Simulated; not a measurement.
# Sr3As3Na3, PBE with spin-orbit coupling: a self-consistent calculation at fixed positions

Program: an electronic-structure code (development build), plane waves with its own PAW datasets. The cell is strained, with displaced atoms. It was generated, and needn't be a real material.

## Input

Lengths are in Å, energies in eV and positions fractional. Keys for the starting density, mixing and convergence are left out.

```yaml
crystal:
  lattice:
    - [3.901055, 6.846437, -0.065834]
    - [-3.922058, 6.858563, -0.098924]
    - [0.019379, -0.055708, 4.659068]
  atoms:
    - { symbol: Sr, position: [0.584594, 0.419812, 0.51118] }
    - { symbol: Sr, position: [0.402033, 0.011022, 0.476319] }
    - { symbol: Sr, position: [0.987745, 0.579912, 0.498031] }
    - { symbol: As, position: [0.991644, 0.998004, 0.51613] }
    - { symbol: As, position: [0.315121, 0.326766, 0.993446] }
    - { symbol: As, position: [0.657978, 0.677122, 0.973795] }
    - { symbol: Na, position: [0.21219, 0.783124, 0.98211] }
    - { symbol: Na, position: [0.751003, 0.009977, 0.996973] }
    - { symbol: Na, position: [0.999301, 0.267867, 0.002583] }
kpoints:
  mp_grid: { grid: [3, 3, 4], shift: [0.0, 0.5, 0.5] }
magnetization:
  noncollinear: true
  spin_orbit: true
scf:
  occupations: { method: fermi_dirac }
hamiltonian:
  pseudopotentials: { kind: paw_fr }
  xc: pbe
basis:
  ecutwfc: 420
```

## Result

- Free energy: -29670.2482 eV per cell, -3296.6942 eV per atom (its zero depends on the PAW datasets)
- Energy extrapolated to zero smearing: -29670.2481 eV per cell
- Valence electrons: 102
- k-points at the start of the run: 18
- Spin: spinor wavefunctions, with every site's spin moment under 0.01 μB

Electrons near each atom are the smooth valence density's integral over a sphere (radii in Å: Sr 1.40, As 1.40, Na 1.40). The spheres may overlap, only waves up to 11 Å⁻¹ are summed, and the values aren't ionic charges.

| Atom | Electrons |
|---|---|
| Sr 1 | 7.99 |
| Sr 2 | 8.02 |
| Sr 3 | 8.02 |
| As 4 | 14.01 |
| As 5 | 14.04 |
| As 6 | 14.03 |
| Na 7 | 8.35 |
| Na 8 | 8.35 |
| Na 9 | 8.39 |

Long-wave Fourier components of the smooth valence density, as the integral over the cell of the density times exp(-iG·r), in electrons:

| h k l | d, Å | Re | Im |
|---|---|---|---|
| 1 1 0 | 6.851 | -0.33 | -1.08 |
| 0 1 0 | 6.802 | 4.16 | -0.89 |
| 1 0 0 | 6.785 | 5.43 | -0.07 |
| 0 0 1 | 4.658 | 15.3 | 4.18 |
| 1 2 0 | 3.949 | 23.5 | 8.03 |
| 2 1 0 | 3.939 | 20.7 | 2.12 |
| 1 -1 0 | 3.911 | 21.0 | 1.91 |
| 1 1 -1 | 3.896 | -14.1 | -2.58 |
| 0 1 -1 | 3.878 | -7.78 | 0.40 |
| 1 0 -1 | 3.849 | -8.36 | -1.77 |
| 1 0 1 | 3.832 | -10.9 | -1.15 |
| 1 1 1 | 3.810 | -12.9 | 1.36 |
| 0 1 1 | 3.809 | -11.8 | -1.10 |
| 2 2 0 | 3.425 | 7.83 | 3.60 |

This state isn't known to be the ground state.
